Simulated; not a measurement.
# Sb6Au2Co4N2, r2SCAN: a self-consistent calculation at fixed positions

Program: an electronic-structure code (development build), plane waves with its own PAW datasets. The cell is a stack of two films. It was generated, and needn't be a real material.

## Input

Lengths are in Å, energies in eV and positions fractional. Keys for the starting density, mixing and convergence are left out.

```yaml
crystal:
  lattice:
    - [4.995358, 0.00497, -0.009802]
    - [0.883096, -5.166992, -0.060204]
    - [-0.023318, 0.135095, 11.745683]
  atoms:
    - { symbol: Sb, position: [0.394095, 0.589658, 0.282588] }
    - { symbol: Sb, position: [0.841619, 0.06101, 0.679494] }
    - { symbol: Sb, position: [0.108795, 0.343138, 0.100682] }
    - { symbol: Sb, position: [0.611595, 0.825644, 0.495851] }
    - { symbol: Sb, position: [0.604518, 0.778315, 0.108024] }
    - { symbol: Sb, position: [0.117492, 0.277045, 0.486119] }
    - { symbol: Au, position: [0.866782, 0.036662, 0.28654] }
    - { symbol: Au, position: [0.312174, 0.544586, 0.675398] }
    - { symbol: Co, position: [0.645875, 0.257814, 0.92158] }
    - { symbol: Co, position: [0.509786, 0.738735, 0.925111] }
    - { symbol: Co, position: [0.963344, 0.572895, 0.827495] }
    - { symbol: Co, position: [0.17427, 0.053433, 0.820643] }
    - { symbol: "N", position: [0.272308, 0.421809, 0.870021] }
    - { symbol: "N", position: [0.809904, 0.944778, 0.863963] }
kpoints:
  mp_grid: { grid: [4, 4, 2], shift: [0.5, 0.0, 0.0] }
magnetization:
  spin_polarized: false
scf:
  occupations: { method: cold, width: 0.0153 }
  lower_state_search: "off"
hamiltonian:
  pseudopotentials: { kind: paw }
  xc: r2scan
basis:
  ecutwfc: 500
```

## Result

- Free energy: -86607.5179 eV per cell, -6186.2513 eV per atom (its zero depends on the PAW datasets)
- Energy extrapolated to zero smearing: -86607.5178 eV per cell
- Valence electrons: 206
- k-points at the start of the run: 16
- Spin: not polarised

Electrons near each atom are the smooth valence density's integral over a sphere (radii in Å: Sb 1.40, Au 1.40, Co 1.39, N 1.02). The spheres may overlap, only waves up to 11 Å⁻¹ are summed, and the values aren't ionic charges.

| Atom | Electrons |
|---|---|
| Sb 1 | 13.09 |
| Sb 2 | 13.15 |
| Sb 3 | 12.87 |
| Sb 4 | 12.97 |
| Sb 5 | 13.29 |
| Sb 6 | 12.94 |
| Au 7 | 17.70 |
| Au 8 | 17.78 |
| Co 9 | 16.84 |
| Co 10 | 16.86 |
| Co 11 | 17.32 |
| Co 12 | 16.68 |
| N 13 | 4.86 |
| N 14 | 4.84 |

Long-wave Fourier components of the smooth valence density, as its integral over the cell times exp(-iG·r), in electrons:

| h k l | d, Å | Re | Im |
|---|---|---|---|
| 0 0 1 | 11.743 | 23.4 | 30.5 |
| 0 0 2 | 5.872 | -14.3 | 26.9 |
| 0 1 0 | 5.167 | -0.69 | 4.53 |
| 1 0 0 | 4.925 | -0.46 | 1.86 |
| 0 1 -1 | 4.770 | -10.9 | 7.95 |
| 0 1 1 | 4.690 | -5.16 | -3.06 |
| 1 0 -1 | 4.542 | -21.4 | -0.12 |
| 1 0 1 | 4.542 | -0.37 | 15.8 |
| 0 1 -2 | 3.924 | -4.86 | -11.7 |
| 0 0 3 | 3.914 | -19.9 | 19.4 |
| 1 1 0 | 3.906 | 2.32 | -3.88 |
| 0 1 2 | 3.836 | -1.41 | 4.75 |
| 1 0 -2 | 3.773 | -18.2 | 9.49 |
| 1 0 2 | 3.773 | -33.1 | 11.1 |

This state isn't known to be the ground state.
